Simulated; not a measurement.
# As2Ag6Se6, PBE: a self-consistent calculation at fixed positions

Program: an electronic-structure code (development build), plane waves with its own PAW datasets. The cell matches entry 8103405 of the Crystallography Open Database, at 1.032 times its volume per atom.

## Input

Lengths are in Å, energies in eV and positions fractional. Keys for the starting density, mixing and convergence are left out.

```yaml
crystal:
  lattice:
    - [5.709968, 3.296651, 2.95092]
    - [-5.709968, 3.296651, 2.95092]
    - [0.0, -6.593302, 2.95092]
  atoms:
    - { symbol: As, position: [0.0, 0.0, 0.0] }
    - { symbol: As, position: [0.5, 0.5, 0.5] }
    - { symbol: Ag, position: [0.4789, 0.2835, 0.9216] }
    - { symbol: Ag, position: [0.9216, 0.4789, 0.2835] }
    - { symbol: Ag, position: [0.2835, 0.9216, 0.4789] }
    - { symbol: Ag, position: [0.4216, 0.7835, 0.9789] }
    - { symbol: Ag, position: [0.7835, 0.9789, 0.4216] }
    - { symbol: Ag, position: [0.9789, 0.4216, 0.7835] }
    - { symbol: Se, position: [0.5819, 0.2462, 0.2717] }
    - { symbol: Se, position: [0.2717, 0.5819, 0.2462] }
    - { symbol: Se, position: [0.2462, 0.2717, 0.5819] }
    - { symbol: Se, position: [0.7717, 0.7462, 0.0819] }
    - { symbol: Se, position: [0.7462, 0.0819, 0.7717] }
    - { symbol: Se, position: [0.0819, 0.7717, 0.7462] }
kpoints:
  mp_grid: { grid: [3, 3, 3], shift: [0.5, 0.5, 0.5] }
magnetization:
  spin_polarized: false
scf:
  occupations: { method: fermi_dirac }
  lower_state_search: "off"
hamiltonian:
  pseudopotentials: { kind: paw }
  xc: pbe
basis:
  ecutwfc: 420
```

## Result

- Free energy: -88071.3033 eV per cell, -6290.8074 eV per atom (its zero depends on the PAW datasets)
- Energy extrapolated to zero smearing: -88071.3025 eV per cell
- Valence electrons: 240
- k-points at the start of the run: 6
- Spin: not polarised

Electrons near each atom are the smooth valence density's integral over a sphere (radii in Å: As 1.40, Ag 1.40, Se 1.40). The spheres may overlap, only waves up to 11 Å⁻¹ are summed, and the values aren't ionic charges.

| Atom | Electrons |
|---|---|
| As 1 | 13.93 |
| As 2 | 13.93 |
| Ag 3 | 18.00 |
| Ag 4 | 18.00 |
| Ag 5 | 18.00 |
| Ag 6 | 18.00 |
| Ag 7 | 18.00 |
| Ag 8 | 18.00 |
| Se 9 | 15.05 |
| Se 10 | 15.05 |
| Se 11 | 15.05 |
| Se 12 | 15.05 |
| Se 13 | 15.05 |
| Se 14 | 15.05 |

Long-wave Fourier components of the smooth valence density, as the integral over the cell of the density times exp(-iG·r), in electrons:

| h k l | d, Å | Re | Im |
|---|---|---|---|
| 0 1 -1 | 5.710 | -12.6 | 0.00 |
| 1 0 -1 | 5.710 | -12.6 | 0.00 |
| 1 -1 0 | 5.710 | -12.6 | 0.00 |
| 0 1 1 | 4.040 | 11.7 | 28.9 |
| 1 0 1 | 4.040 | 11.7 | 28.9 |
| 1 1 0 | 4.040 | 11.7 | 28.9 |
| 0 1 -2 | 3.444 | 28.1 | 12.7 |
| 0 2 -1 | 3.444 | -28.1 | 12.7 |
| 1 0 -2 | 3.444 | -28.1 | -12.7 |
| 1 -2 0 | 3.444 | 28.1 | 12.7 |
| 2 0 -1 | 3.444 | 28.1 | -12.7 |
| 2 -1 0 | 3.444 | -28.1 | 12.7 |
| 0 0 2 | 3.298 | 4.01 | 26.0 |
| 0 2 0 | 3.298 | 4.01 | 26.0 |

This state isn't known to be the ground state.
